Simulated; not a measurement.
# Ge2Hf2O8, a composed functional: a self-consistent calculation at fixed positions

Program: an electronic-structure code (development build), plane waves with its own PAW datasets. The cell is strained, with displaced atoms. It was generated, and needn't be a real material.

## Input

Lengths are in Å, energies in eV and positions fractional. Keys for the starting density, mixing and convergence are left out.

```yaml
crystal:
  lattice:
    - [0.034192, 4.704553, 0.016669]
    - [4.771131, 0.034192, -0.012076]
    - [2.415697, 2.351378, -5.15284]
  atoms:
    - { symbol: Ge, position: [0.993894, 0.999738, 0.001279] }
    - { symbol: Ge, position: [0.744245, 0.262358, 0.500927] }
    - { symbol: Hf, position: [0.48708, 0.489307, 0.996122] }
    - { symbol: Hf, position: [0.25541, 0.757869, 0.47584] }
    - { symbol: O, position: [0.263088, 0.35162, 0.835216] }
    - { symbol: O, position: [0.096801, 0.160795, 0.332191] }
    - { symbol: O, position: [0.907399, 0.813531, 0.842175] }
    - { symbol: O, position: [0.553525, 0.504246, 0.337764] }
    - { symbol: O, position: [0.488633, 0.896994, 0.673075] }
    - { symbol: O, position: [0.662356, 0.104511, 0.148755] }
    - { symbol: O, position: [0.842897, 0.439694, 0.656988] }
    - { symbol: O, position: [0.193487, 0.751177, 0.155762] }
kpoints:
  mp_grid: { grid: [4, 4, 4], shift: [0.0, 0.0, 0.0] }
magnetization:
  spin_polarized: false
scf:
  occupations: { method: fermi_dirac }
  lower_state_search: "off"
hamiltonian:
  pseudopotentials: { kind: paw }
  xc: { exchange: rpw86, correlation: lyp }
basis:
  ecutwfc: 420
```

## Result

- Free energy: -44814.5222 eV per cell, -3734.5435 eV per atom (its zero depends on the PAW datasets)
- Energy extrapolated to zero smearing: -44814.5222 eV per cell
- Valence electrons: 128
- k-points at the start of the run: 36
- Spin: not polarised

Electrons near each atom are the smooth valence density's integral over a sphere (radii in Å: Ge 1.40, Hf 1.40, O 0.95). The spheres may overlap, only waves up to 11 Å⁻¹ are summed, and the values aren't ionic charges.

| Atom | Electrons |
|---|---|
| Ge 1 | 15.49 |
| Ge 2 | 15.23 |
| Hf 3 | 24.50 |
| Hf 4 | 24.37 |
| O 5 | 5.93 |
| O 6 | 5.94 |
| O 7 | 5.91 |
| O 8 | 5.98 |
| O 9 | 5.87 |
| O 10 | 6.01 |
| O 11 | 5.96 |
| O 12 | 5.98 |

Long-wave Fourier components of the smooth valence density, as the integral over the cell of the density times exp(-iG·r), in electrons:

| h k l | d, Å | Re | Im |
|---|---|---|---|
| 0 0 1 | 5.155 | 1.24 | -2.41 |
| 0 1 1 | 4.338 | -5.97 | -10.9 |
| 0 1 0 | 4.321 | -9.42 | 7.85 |
| 1 0 0 | 4.291 | -10.6 | -10.9 |
| 1 0 1 | 4.268 | -11.5 | 6.99 |
| 1 1 1 | 3.374 | -0.13 | 2.36 |
| 1 -1 0 | 3.326 | 0.20 | -0.64 |
| 1 1 0 | 2.825 | 51.6 | 1.02 |
| 1 1 2 | 2.821 | 49.4 | 7.06 |
| 1 -1 -1 | 2.806 | 49.5 | -0.54 |
| 0 1 2 | 2.795 | -7.76 | -0.05 |
| 1 0 -1 | 2.784 | 0.81 | 2.38 |
| 1 -1 1 | 2.784 | 49.9 | 4.30 |
| 0 1 -1 | 2.782 | -3.63 | -2.80 |

This state isn't known to be the ground state.
